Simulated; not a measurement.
# I4V4Pt2, a composed functional: a self-consistent calculation at fixed positions

Program: an electronic-structure code (development build), plane waves with its own PAW datasets. The cell is a known structure type with other elements put in, at an estimated volume. It was generated, and needn't be a real material.

## Input

Lengths are in Å, energies in eV and positions fractional. Keys for the starting density, mixing and convergence are left out.

```yaml
crystal:
  lattice:
    - [0.0, 0.0, 6.079874]
    - [6.960192, 0.0, 0.0]
    - [3.480096, 6.08241, -3.039937]
  atoms:
    - { symbol: I, position: [0.84922, 0.29914, 0.69844] }
    - { symbol: I, position: [0.15078, 0.70086, 0.30156] }
    - { symbol: I, position: [0.65078, 0.99758, 0.30156] }
    - { symbol: I, position: [0.34922, 0.00242, 0.69844] }
    - { symbol: V, position: [0.59013, 0.58214, 0.18026] }
    - { symbol: V, position: [0.40987, 0.41786, 0.81974] }
    - { symbol: V, position: [0.90987, 0.7624, 0.81974] }
    - { symbol: V, position: [0.09013, 0.2376, 0.18026] }
    - { symbol: Pt, position: [0.25, 0.5, 0.0] }
    - { symbol: Pt, position: [0.75, 0.5, 0.0] }
kpoints:
  mp_grid: { grid: [4, 3, 3], shift: [0.5, 0.0, 0.0] }
magnetization:
  spin_polarized: false
scf:
  occupations: { method: methfessel_paxton, width: 0.2018 }
  lower_state_search: "off"
hamiltonian:
  pseudopotentials: { kind: paw }
  xc: { exchange: { b88: 0.25, slater: 0.75 }, correlation: pbe }
basis:
  ecutwfc: 420
```

## Result

- Free energy: -65351.3669 eV per cell, -6535.1367 eV per atom (its zero depends on the PAW datasets)
- Energy extrapolated to zero smearing: -65351.3643 eV per cell
- Valence electrons: 156
- k-points at the start of the run: 12
- Spin: not polarised

Electrons near each atom are the smooth valence density's integral over a sphere (radii in Å: I 1.40, V 1.40, Pt 1.40). The spheres may overlap, only waves up to 11 Å⁻¹ are summed, and the values aren't ionic charges.

| Atom | Electrons |
|---|---|
| I 1 | 14.97 |
| I 2 | 14.97 |
| I 3 | 14.97 |
| I 4 | 14.97 |
| V 5 | 12.45 |
| V 6 | 12.45 |
| V 7 | 12.45 |
| V 8 | 12.45 |
| Pt 9 | 17.69 |
| Pt 10 | 17.69 |

Long-wave Fourier components of the smooth valence density, as its integral over the cell times exp(-iG·r), in electrons:

| h k l | d, Å | Re | Im |
|---|---|---|---|
| 0 0 1 | 6.082 | 32.2 | 0.00 |
| 0 1 0 | 6.041 | -29.2 | 0.00 |
| 0 1 1 | 6.041 | -29.2 | 0.00 |
| 1 1 1 | 3.658 | 5.83 | 0.00 |
| 1 1 -1 | 3.658 | -5.83 | 0.00 |
| 1 -1 0 | 3.658 | -5.83 | 0.00 |
| 1 -1 -2 | 3.658 | 5.83 | 0.00 |
| 0 1 2 | 3.504 | -48.4 | 0.00 |
| 0 1 -1 | 3.504 | -48.4 | 0.00 |
| 0 2 1 | 3.480 | -8.59 | 0.00 |
| 0 0 2 | 3.041 | -31.7 | 0.00 |
| 2 0 -1 | 3.040 | 51.9 | 0.00 |
| 0 2 0 | 3.021 | 17.7 | 0.00 |
| 0 2 2 | 3.021 | 17.7 | 0.00 |

This state isn't known to be the ground state.
